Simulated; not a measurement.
# Br3Te4, r2SCAN: a self-consistent calculation at fixed positions

Program: an electronic-structure code (development build), plane waves with its own PAW datasets. The cell is a crystal's, with a point defect. It was generated, and needn't be a real material.

## Input

Lengths are in Å, energies in eV and positions fractional. Keys for the starting density, mixing and convergence are left out.

```yaml
crystal:
  lattice:
    - [0.030432, 3.965226, -0.046348]
    - [7.271357, -1.926643, 0.040216]
    - [-0.279807, 2.085169, -9.051265]
  atoms:
    - { symbol: Br, position: [0.634996, 0.119412, 0.820877] }
    - { symbol: Br, position: [0.413271, 0.882741, 0.195967] }
    - { symbol: Te, position: [0.878328, 0.658347, 0.816691] }
    - { symbol: Te, position: [0.129084, 0.29646, 0.149032] }
    - { symbol: Br, position: [0.09174, 0.787902, 0.55974] }
    - { symbol: Te, position: [0.229555, 0.405631, 0.829461] }
    - { symbol: Te, position: [0.723117, 0.555503, 0.188215] }
kpoints:
  mp_grid: { grid: [5, 3, 2], shift: [0.5, 0.0, 0.5] }
magnetization:
  spin_polarized: false
scf:
  occupations: { method: gaussian, width: 0.0315 }
  lower_state_search: "off"
hamiltonian:
  pseudopotentials: { kind: paw }
  xc: r2scan
basis:
  ecutwfc: 500
```

## Result

- Free energy: -36357.8991 eV per cell, -5193.9856 eV per atom (its zero depends on the PAW datasets)
- Energy extrapolated to zero smearing: -36357.8975 eV per cell
- Valence electrons: 85
- k-points at the start of the run: 15
- Spin: not polarised

Electrons near each atom are the smooth valence density's integral over a sphere (radii in Å: Br 1.40, Te 1.40). The spheres may overlap, only waves up to 11 Å⁻¹ are summed, and the values aren't ionic charges.

| Atom | Electrons |
|---|---|
| Br 1 | 6.06 |
| Br 2 | 6.01 |
| Te 3 | 14.11 |
| Te 4 | 14.03 |
| Br 5 | 6.03 |
| Te 6 | 14.07 |
| Te 7 | 14.00 |

Long-wave Fourier components of the smooth valence density, as its integral over the cell times exp(-iG·r), in electrons:

| h k l | d, Å | Re | Im |
|---|---|---|---|
| 0 0 1 | 9.025 | 26.4 | 2.91 |
| 0 1 0 | 7.281 | -26.7 | 1.05 |
| 0 1 -1 | 5.767 | -8.66 | -8.87 |
| 0 1 1 | 5.572 | -18.0 | -11.4 |
| 0 0 2 | 4.513 | -30.1 | -3.46 |
| 0 1 -2 | 3.898 | 16.7 | 2.38 |
| 0 1 2 | 3.777 | 11.1 | -1.98 |
| 1 0 1 | 3.767 | 4.77 | 5.99 |
| 1 -1 1 | 3.751 | 8.50 | 2.56 |
| 1 0 0 | 3.746 | 12.3 | -1.60 |
| 1 -1 0 | 3.704 | 8.75 | -3.49 |
| 0 2 0 | 3.641 | -3.64 | 0.95 |
| 0 2 -1 | 3.418 | -3.47 | 1.96 |
| 0 2 1 | 3.336 | 5.58 | -2.11 |

This state isn't known to be the ground state.
